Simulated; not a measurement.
# LaSb, PBE: a self-consistent calculation at fixed positions

Program: an electronic-structure code (development build), plane waves with its own PAW datasets. The cell is strained, with displaced atoms. It was generated, and needn't be a real material.

## Input

Lengths are in Å, energies in eV and positions fractional. Keys for the starting density, mixing and convergence are left out.

```yaml
crystal:
  lattice:
    - [0.117842, 3.219427, 3.094409]
    - [3.324812, 0.010127, 3.202123]
    - [3.288389, 3.290717, 0.046551]
  atoms:
    - { symbol: La, position: [0.989668, 0.018435, 0.031535] }
    - { symbol: Sb, position: [0.474481, 0.520389, 0.523509] }
kpoints:
  mp_grid: { grid: [5, 5, 5], shift: [0.5, 0.0, 0.5] }
magnetization:
  spin_polarized: false
scf:
  occupations: { method: fermi_dirac }
  lower_state_search: "off"
hamiltonian:
  pseudopotentials: { kind: paw }
  xc: pbe
basis:
  ecutwfc: 420
```

## Result

- Free energy: -12737.0427 eV per cell, -6368.5214 eV per atom (its zero depends on the PAW datasets)
- Energy extrapolated to zero smearing: -12737.0377 eV per cell
- Valence electrons: 26
- k-points at the start of the run: 63
- Spin: not polarised

Electrons near each atom are the smooth valence density's integral over a sphere (radii in Å: La 1.40, Sb 1.40). The spheres may overlap, only waves up to 11 Å⁻¹ are summed, and the values aren't ionic charges.

| Atom | Electrons |
|---|---|
| La 1 | 8.20 |
| Sb 2 | 13.30 |

Long-wave Fourier components of the smooth valence density, as its integral over the cell times exp(-iG·r), in electrons:

| h k l | d, Å | Re | Im |
|---|---|---|---|
| 1 1 1 | 3.767 | -5.16 | -0.15 |
| 0 1 0 | 3.755 | -5.01 | 0.71 |
| 0 0 1 | 3.694 | -5.05 | 0.47 |
| 1 0 0 | 3.587 | -4.92 | -1.30 |
| 1 0 1 | 3.249 | 14.0 | -0.47 |
| 0 1 1 | 3.244 | 13.4 | -3.98 |
| 1 1 0 | 3.122 | 13.4 | 0.09 |
| 1 1 2 | 2.326 | 8.78 | -2.81 |
| 1 2 1 | 2.306 | 8.75 | -2.46 |
| 0 1 -1 | 2.274 | 8.91 | 0.32 |
| 1 -1 0 | 2.267 | 8.59 | 2.30 |
| 2 1 1 | 2.229 | 8.62 | -0.09 |
| 1 0 -1 | 2.196 | 8.08 | 2.48 |
| 1 2 2 | 1.987 | -4.09 | 1.41 |

This state isn't known to be the ground state.
